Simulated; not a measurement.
# LuAl8Fe4, PBE: a self-consistent calculation at fixed positions

Program: an electronic-structure code (development build), plane waves with its own PAW datasets. The cell is strained, with displaced atoms. It was generated, and needn't be a real material.

## Input

Lengths are in Å, energies in eV and positions fractional. Keys for the starting density, mixing and convergence are left out.

```yaml
crystal:
  lattice:
    - [0.011449, -0.048543, 4.98862]
    - [4.298562, -4.281812, 2.546199]
    - [4.333177, 4.327877, -2.526393]
  atoms:
    - { symbol: Lu, position: [0.997949, 0.010899, 0.021715] }
    - { symbol: Al, position: [0.491863, 0.777995, 0.763806] }
    - { symbol: Al, position: [0.33023, 0.175679, 0.797423] }
    - { symbol: Al, position: [0.513578, 0.216437, 0.211475] }
    - { symbol: Al, position: [0.70917, 0.795679, 0.202678] }
    - { symbol: Al, position: [0.060789, 0.330267, 0.364559] }
    - { symbol: Al, position: [0.332202, 0.671127, 0.335472] }
    - { symbol: Al, position: [0.978464, 0.645985, 0.65144] }
    - { symbol: Al, position: [0.637117, 0.338863, 0.661666] }
    - { symbol: Fe, position: [0.464796, 0.002253, 0.505655] }
    - { symbol: Fe, position: [0.504248, 0.503029, 0.987107] }
    - { symbol: Fe, position: [0.003432, 0.989572, 0.510615] }
    - { symbol: Fe, position: [0.913165, 0.5263, 0.949028] }
kpoints:
  mp_grid: { grid: [4, 3, 3], shift: [0.5, 0.5, 0.5] }
magnetization:
  spin_polarized: false
scf:
  occupations: { method: fermi_dirac, width: 0.04 }
  lower_state_search: "off"
hamiltonian:
  pseudopotentials: { kind: paw }
  xc: pbe
basis:
  ecutwfc: 420
```

## Result

- Free energy: -36956.8980 eV per cell, -2842.8383 eV per atom (its zero depends on the PAW datasets)
- Energy extrapolated to zero smearing: -36956.8535 eV per cell
- Valence electrons: 113
- k-points at the start of the run: 18
- Spin: not polarised

Electrons near each atom are the smooth valence density's integral over a sphere (radii in Å: Lu 1.40, Al 1.40, Fe 1.40). The spheres may overlap, only waves up to 11 Å⁻¹ are summed, and the values aren't ionic charges.

| Atom | Electrons |
|---|---|
| Lu 1 | 23.02 |
| Al 2 | 3.01 |
| Al 3 | 2.61 |
| Al 4 | 2.44 |
| Al 5 | 2.48 |
| Al 6 | 2.37 |
| Al 7 | 2.31 |
| Al 8 | 2.37 |
| Al 9 | 2.42 |
| Fe 10 | 16.28 |
| Fe 11 | 16.08 |
| Fe 12 | 16.11 |
| Fe 13 | 16.24 |

Long-wave Fourier components of the smooth valence density, as its integral over the cell times exp(-iG·r), in electrons:

| h k l | d, Å | Re | Im |
|---|---|---|---|
| 0 0 1 | 6.111 | 18.7 | 4.47 |
| 0 1 0 | 6.045 | 20.5 | 1.98 |
| 1 1 -1 | 4.347 | 17.9 | 1.11 |
| 1 1 0 | 4.327 | 19.1 | -8.59 |
| 0 1 1 | 4.316 | -31.9 | -6.49 |
| 1 0 -1 | 4.310 | 17.7 | 11.1 |
| 0 1 -1 | 4.280 | -29.9 | 7.05 |
| 1 0 0 | 4.273 | 16.0 | 4.09 |
| 1 1 -2 | 3.071 | 16.9 | 3.20 |
| 1 0 -2 | 3.065 | 17.1 | 3.69 |
| 1 2 -1 | 3.061 | 16.6 | 1.22 |
| 1 2 0 | 3.061 | 17.2 | 0.10 |
| 0 0 2 | 3.055 | 57.7 | 1.63 |
| 1 1 1 | 3.051 | 19.7 | -8.15 |

This state isn't known to be the ground state.
